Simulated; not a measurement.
# PbVO3, a composed functional: a self-consistent calculation at fixed positions

Program: an electronic-structure code (development build), plane waves with its own PAW datasets. The cell matches entry 4004041 of the Crystallography Open Database, at 0.998 times its volume per atom.

## Input

Lengths are in Å, energies in eV and positions fractional. Keys for the starting density, mixing and convergence are left out.

```yaml
crystal:
  lattice:
    - [3.80042778, 0.0, 0.0]
    - [0.0, 3.80042778, 0.0]
    - [0.0, 0.0, 4.64639066]
  atoms:
    - { symbol: Pb, position: [0.0, 0.0, 0.0] }
    - { symbol: V, position: [0.5, 0.5, 0.5677], spin: 2.0 }
    - { symbol: O, position: [0.5, 0.5, 0.2087] }
    - { symbol: O, position: [0.5, 0.0, 0.6919] }
    - { symbol: O, position: [0.0, 0.5, 0.6919] }
kpoints:
  mp_grid: { grid: [5, 5, 4], shift: [0, 0, 0] }
magnetization:
  spin_polarized: true
scf:
  occupations: { method: fermi_dirac }
hamiltonian:
  pseudopotentials: { kind: paw }
  xc:
    exchange: pbe
    correlation: pbe
    exx: { coeff: 0.211, omega: 0.268 }
basis:
  ecutwfc: 420
```

## Result

- Free energy: -16524.6916 eV per cell, -3304.9383 eV per atom (its zero depends on the PAW datasets)
- Energy extrapolated to zero smearing: -16524.6916 eV per cell
- Valence electrons: 45
- k-points at the start of the run: 18
- Spin: collinear
- Total spin moment of the cell: about 1.0 μB

Electrons near each atom are the smooth valence density's integral over a sphere (radii in Å: Pb 1.40, V 1.40, O 0.95). The spheres may overlap, only waves up to 11 Å⁻¹ are summed, and the values aren't ionic charges. The spin moments are the program's own, from other spheres that don't overlap.

| Atom | Electrons | Spin moment, μB |
|---|---|---|
| Pb 1 | 11.92 | 0.00 |
| V 2 | 13.36 | 0.72 |
| O 3 | 5.72 | -0.08 |
| O 4 | 5.75 | 0.01 |
| O 5 | 5.75 | 0.01 |

Long-wave Fourier components of the smooth valence density, as its integral over the cell times exp(-iG·r), in electrons:

| h k l | d, Å | Re | Im |
|---|---|---|---|
| 0 0 1 | 4.646 | -1.60 | 9.08 |
| 0 1 0 | 3.800 | -5.24 | 0.00 |
| 1 0 0 | 3.800 | -5.24 | 0.00 |
| 0 1 1 | 2.942 | 13.6 | 0.94 |
| 0 1 -1 | 2.942 | 13.6 | -0.94 |
| 1 0 1 | 2.942 | 13.6 | 0.94 |
| 1 0 -1 | 2.942 | 13.6 | -0.94 |
| 1 1 0 | 2.687 | 9.90 | 0.00 |
| 1 -1 0 | 2.687 | 9.90 | 0.00 |
| 1 1 1 | 2.326 | 2.97 | -7.72 |
| 1 1 -1 | 2.326 | 2.97 | 7.72 |
| 1 -1 1 | 2.326 | 2.97 | -7.72 |
| 1 -1 -1 | 2.326 | 2.97 | 7.72 |
| 0 0 2 | 2.323 | 1.26 | -11.8 |

This state isn't known to be the ground state.
